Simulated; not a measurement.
# TeV, a composed functional: a self-consistent calculation at fixed positions

Program: an electronic-structure code (development build), plane waves with its own PAW datasets. The cell is a known structure type with other elements put in, at an estimated volume. It was generated, and needn't be a real material.

## Input

Lengths are in Å, energies in eV and positions fractional. Keys for the starting density, mixing and convergence are left out.

```yaml
crystal:
  lattice:
    - [0.0, 2.943744, 2.943744]
    - [2.943744, 0.0, 2.943744]
    - [2.943744, 2.943744, 0.0]
  atoms:
    - { symbol: Te, position: [0.5, 0.5, 0.5], spin: 0.0 }
    - { symbol: V, position: [0.0, 0.0, 0.0], spin: 2.0 }
kpoints:
  mp_grid: { grid: [3, 3, 3], shift: [0, 0, 0] }
magnetization:
  spin_polarized: true
scf:
  occupations: { method: fermi_dirac, width: 0.0612 }
hamiltonian:
  pseudopotentials: { kind: paw }
  xc: { preset: r2scan0, exx: 0.376 }
basis:
  ecutwfc: 500
```

## Result

The hybrid ran on the mesh above. Its free energy and density were then corrected to a 5×5×5 mesh, by adding the change that an r2SCAN run showed between the two meshes.

- Free energy: -9911.7555 eV per cell, -4955.8777 eV per atom (its zero depends on the PAW datasets)
- Valence electrons: 29
- k-points at the start of the run: 4
- Spin: collinear
- Total spin moment of the cell: about 3.0 μB

Electrons near each atom are the smooth valence density's integral over a sphere (radii in Å: Te 1.40, V 1.40). The spheres may overlap, only waves up to 11 Å⁻¹ are summed, and the values aren't ionic charges. The spin moments are the program's own, from other spheres that don't overlap.

| Atom | Electrons | Spin moment, μB |
|---|---|---|
| Te 1 | 14.30 | -0.04 |
| V 2 | 11.65 | 2.78 |

Long-wave Fourier components of the smooth valence density, as the integral over the cell of the density times exp(-iG·r), in electrons:

| h k l | d, Å | Re | Im |
|---|---|---|---|
| 0 0 1 | 3.399 | -1.46 | 0.00 |
| 0 1 0 | 3.399 | -1.46 | 0.00 |
| 1 0 0 | 3.399 | -1.46 | 0.00 |
| 1 1 1 | 3.399 | -1.46 | 0.00 |
| 0 1 1 | 2.944 | 17.4 | 0.00 |
| 1 0 1 | 2.944 | 17.4 | 0.00 |
| 1 1 0 | 2.944 | 17.4 | 0.00 |
| 0 1 -1 | 2.082 | 12.4 | 0.00 |
| 1 0 -1 | 2.082 | 12.4 | 0.00 |
| 1 -1 0 | 2.082 | 12.4 | 0.00 |
| 1 1 2 | 2.082 | 12.4 | 0.00 |
| 1 2 1 | 2.082 | 12.4 | 0.00 |
| 2 1 1 | 2.082 | 12.4 | 0.00 |
| 1 -1 1 | 1.775 | 0.04 | 0.00 |

This state isn't known to be the ground state. The atoms' spin moments are those before the correction to the finer mesh.
